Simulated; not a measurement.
# F8Sn4, a composed functional: a self-consistent calculation at fixed positions

Program: an electronic-structure code (development build), plane waves with its own PAW datasets. The cell matches entry 1527293 of the Crystallography Open Database, at 0.981 times its volume per atom.

## Input

Lengths are in Å, energies in eV and positions fractional. Keys for the starting density, mixing and convergence are left out.

```yaml
crystal:
  lattice:
    - [4.95654553, 0.0, 0.0]
    - [0.0, 5.10587079, 0.0]
    - [0.0, 0.0, 8.42271965]
  atoms:
    - { symbol: F, position: [0.541, 0.163, 0.996] }
    - { symbol: F, position: [0.959, 0.837, 0.496] }
    - { symbol: F, position: [0.041, 0.337, 0.004] }
    - { symbol: F, position: [0.459, 0.663, 0.504] }
    - { symbol: Sn, position: [0.274, 0.023, 0.13] }
    - { symbol: Sn, position: [0.226, 0.977, 0.63] }
    - { symbol: Sn, position: [0.774, 0.477, 0.87] }
    - { symbol: Sn, position: [0.726, 0.523, 0.37] }
    - { symbol: F, position: [0.378, 0.202, 0.385] }
    - { symbol: F, position: [0.122, 0.798, 0.885] }
    - { symbol: F, position: [0.878, 0.298, 0.615] }
    - { symbol: F, position: [0.622, 0.702, 0.115] }
kpoints:
  mp_grid: { grid: [4, 4, 2], shift: [0.0, 0.5, 0.5] }
magnetization:
  spin_polarized: false
scf:
  occupations: { method: fermi_dirac }
  lower_state_search: "off"
hamiltonian:
  pseudopotentials: { kind: paw }
  xc: { exchange: r2scan, correlation: pbesol }
basis:
  ecutwfc: 500
```

## Result

- Free energy: -30684.3447 eV per cell, -2557.0287 eV per atom (its zero depends on the PAW datasets)
- Energy extrapolated to zero smearing: -30684.3447 eV per cell
- Valence electrons: 112
- k-points at the start of the run: 6
- Spin: not polarised

Electrons near each atom are the smooth valence density's integral over a sphere (radii in Å: F 0.96, Sn 1.40). The spheres may overlap, only waves up to 11 Å⁻¹ are summed, and the values aren't ionic charges.

| Atom | Electrons |
|---|---|
| F 1 | 6.84 |
| F 2 | 6.84 |
| F 3 | 6.84 |
| F 4 | 6.84 |
| Sn 5 | 12.24 |
| Sn 6 | 12.24 |
| Sn 7 | 12.24 |
| Sn 8 | 12.24 |
| F 9 | 6.72 |
| F 10 | 6.72 |
| F 11 | 6.72 |
| F 12 | 6.72 |

Long-wave Fourier components of the smooth valence density, as its integral over the cell times exp(-iG·r), in electrons:

| h k l | d, Å | Re | Im |
|---|---|---|---|
| 0 1 1 | 4.366 | 0.00 | -7.16 |
| 0 1 -1 | 4.366 | 0.00 | -7.16 |
| 1 0 1 | 4.272 | 0.00 | 15.4 |
| 1 0 -1 | 4.272 | 0.00 | -15.4 |
| 0 0 2 | 4.211 | 25.2 | 0.00 |
| 1 1 0 | 3.556 | 0.00 | -37.7 |
| 1 -1 0 | 3.556 | 0.00 | -37.7 |
| 1 1 1 | 3.276 | -11.1 | 13.6 |
| 1 1 -1 | 3.276 | -11.1 | -13.6 |
| 1 -1 1 | 3.276 | -11.1 | -13.6 |
| 1 -1 -1 | 3.276 | -11.1 | 13.6 |
| 0 1 2 | 3.249 | 0.00 | -26.7 |
| 0 1 -2 | 3.249 | 0.00 | 26.7 |
| 1 0 2 | 3.209 | -18.1 | 0.00 |

This state isn't known to be the ground state.
